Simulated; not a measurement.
# Ti10Si6, PBE: a self-consistent calculation at fixed positions

Program: an electronic-structure code (development build), plane waves with its own PAW datasets. The cell is strained, with displaced atoms. It was generated, and needn't be a real material.

## Input

Lengths are in Å, energies in eV and positions fractional. Keys for the starting density, mixing and convergence are left out.

```yaml
crystal:
  lattice:
    - [7.49164, 0.079826, 0.027189]
    - [-3.676689, 6.428914, -0.113861]
    - [0.018801, -0.08006, 5.137852]
  atoms:
    - { symbol: Ti, position: [0.345778, 0.659942, 0.992892] }
    - { symbol: Ti, position: [0.667586, 0.348338, 0.496504] }
    - { symbol: Ti, position: [0.66779, 0.327388, 0.997556] }
    - { symbol: Ti, position: [0.352059, 0.656564, 0.495898] }
    - { symbol: Si, position: [0.588739, 0.983296, 0.261524] }
    - { symbol: Si, position: [0.584581, 0.581423, 0.746845] }
    - { symbol: Si, position: [0.999304, 0.600519, 0.218019] }
    - { symbol: Si, position: [0.4081, 0.981089, 0.756358] }
    - { symbol: Si, position: [0.404024, 0.396392, 0.244521] }
    - { symbol: Si, position: [0.012593, 0.396202, 0.753781] }
    - { symbol: Ti, position: [0.230472, 0.993852, 0.248016] }
    - { symbol: Ti, position: [0.241848, 0.242577, 0.760899] }
    - { symbol: Ti, position: [0.989594, 0.213367, 0.245335] }
    - { symbol: Ti, position: [0.76048, 0.004759, 0.753751] }
    - { symbol: Ti, position: [0.780068, 0.787691, 0.256302] }
    - { symbol: Ti, position: [0.022871, 0.77468, 0.755515] }
kpoints:
  mp_grid: { grid: [3, 3, 4], shift: [0.5, 0.0, 0.0] }
magnetization:
  spin_polarized: false
scf:
  occupations: { method: fermi_dirac }
  lower_state_search: "off"
hamiltonian:
  pseudopotentials: { kind: paw }
  xc: pbe
basis:
  ecutwfc: 420
```

## Result

- Free energy: -28822.2701 eV per cell, -1801.3919 eV per atom (its zero depends on the PAW datasets)
- Energy extrapolated to zero smearing: -28822.0297 eV per cell
- Valence electrons: 144
- k-points at the start of the run: 19
- Spin: not polarised

Electrons near each atom are the smooth valence density's integral over a sphere (radii in Å: Ti 1.40, Si 1.40). The spheres may overlap, only waves up to 11 Å⁻¹ are summed, and the values aren't ionic charges.

| Atom | Electrons |
|---|---|
| Ti 1 | 11.36 |
| Ti 2 | 11.19 |
| Ti 3 | 11.22 |
| Ti 4 | 11.33 |
| Si 5 | 3.69 |
| Si 6 | 3.75 |
| Si 7 | 3.57 |
| Si 8 | 3.66 |
| Si 9 | 3.70 |
| Si 10 | 3.62 |
| Ti 11 | 10.88 |
| Ti 12 | 10.93 |
| Ti 13 | 10.85 |
| Ti 14 | 10.90 |
| Ti 15 | 10.90 |
| Ti 16 | 10.82 |

Long-wave Fourier components of the smooth valence density, as its integral over the cell times exp(-iG·r), in electrons:

| h k l | d, Å | Re | Im |
|---|---|---|---|
| 1 0 0 | 6.543 | -1.58 | -0.23 |
| 0 1 0 | 6.465 | 1.55 | 0.01 |
| 1 -1 0 | 6.422 | 2.58 | 2.22 |
| 0 0 1 | 5.136 | 1.85 | 0.15 |
| 0 1 -1 | 4.084 | 0.39 | 1.29 |
| 1 0 -1 | 4.058 | -0.79 | 0.64 |
| 1 -1 1 | 4.055 | -1.94 | -1.98 |
| 1 0 1 | 4.022 | 3.51 | -3.19 |
| 1 -1 -1 | 3.968 | -1.12 | 2.07 |
| 0 1 1 | 3.962 | 1.75 | -3.83 |
| 1 1 0 | 3.771 | 20.8 | 1.26 |
| 2 -1 0 | 3.745 | 14.1 | -4.86 |
| 1 -2 0 | 3.702 | 15.5 | 0.57 |
| 2 0 0 | 3.271 | -23.2 | 1.31 |

This state isn't known to be the ground state.
